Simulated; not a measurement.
# Cl4Nb2S4, PBE: a self-consistent calculation at fixed positions

Program: an electronic-structure code (development build), plane waves with its own PAW datasets. The cell is strained, with displaced atoms. It was generated, and needn't be a real material.

## Input

Lengths are in Å, energies in eV and positions fractional. Keys for the starting density, mixing and convergence are left out.

```yaml
crystal:
  lattice:
    - [6.2872, 0.01463, 0.020122]
    - [3.130677, -5.578023, -0.002367]
    - [2.388605, -0.008392, -6.333116]
  atoms:
    - { symbol: Cl, position: [0.445211, 0.60012, 0.222209] }
    - { symbol: Cl, position: [0.996329, 0.578233, 0.752859] }
    - { symbol: Cl, position: [0.574535, 0.417509, 0.773945] }
    - { symbol: Cl, position: [0.005907, 0.430703, 0.23407] }
    - { symbol: Nb, position: [0.131945, 0.71322, 0.993199] }
    - { symbol: Nb, position: [0.871709, 0.27799, 0.005632] }
    - { symbol: S, position: [0.859653, 0.996632, 0.309274] }
    - { symbol: S, position: [0.13525, 0.015346, 0.679678] }
    - { symbol: S, position: [0.643589, 0.002355, 0.157914] }
    - { symbol: S, position: [0.350985, 0.987625, 0.875478] }
kpoints:
  mp_grid: { grid: [4, 3, 3], shift: [0.0, 0.5, 0.5] }
magnetization:
  spin_polarized: false
scf:
  occupations: { method: fermi_dirac }
  lower_state_search: "off"
hamiltonian:
  pseudopotentials: { kind: paw }
  xc: pbe
basis:
  ecutwfc: 420
```

## Result

- Free energy: -17040.2961 eV per cell, -1704.0296 eV per atom (its zero depends on the PAW datasets)
- Energy extrapolated to zero smearing: -17040.2924 eV per cell
- Valence electrons: 78
- k-points at the start of the run: 19
- Spin: not polarised

Electrons near each atom are the smooth valence density's integral over a sphere (radii in Å: Cl 1.28, Nb 1.40, S 1.32). The spheres may overlap, only waves up to 11 Å⁻¹ are summed, and the values aren't ionic charges.

| Atom | Electrons |
|---|---|
| Cl 1 | 6.24 |
| Cl 2 | 6.25 |
| Cl 3 | 6.25 |
| Cl 4 | 6.29 |
| Nb 5 | 11.28 |
| Nb 6 | 11.31 |
| S 7 | 5.60 |
| S 8 | 5.34 |
| S 9 | 5.53 |
| S 10 | 5.35 |

Long-wave Fourier components of the smooth valence density, as the integral over the cell of the density times exp(-iG·r), in electrons:

| h k l | d, Å | Re | Im |
|---|---|---|---|
| 0 0 1 | 6.341 | 26.7 | -0.63 |
| 0 1 0 | 5.585 | -5.39 | 0.65 |
| 1 0 0 | 5.223 | 15.0 | 0.40 |
| 1 1 0 | 5.197 | 12.8 | -1.08 |
| 1 0 1 | 4.827 | 14.3 | 0.23 |
| 1 1 1 | 4.821 | 12.2 | 0.09 |
| 0 1 1 | 4.200 | -3.12 | -0.70 |
| 0 1 -1 | 4.182 | -3.81 | 1.04 |
| 1 0 -1 | 3.532 | 0.68 | -0.97 |
| 1 1 -1 | 3.519 | 2.86 | -1.08 |
| 1 1 2 | 3.182 | 5.97 | 0.06 |
| 1 0 2 | 3.179 | 8.21 | -2.30 |
| 0 0 2 | 3.170 | -5.36 | -0.71 |
| 1 -1 0 | 3.156 | -13.9 | 0.57 |

This state isn't known to be the ground state.
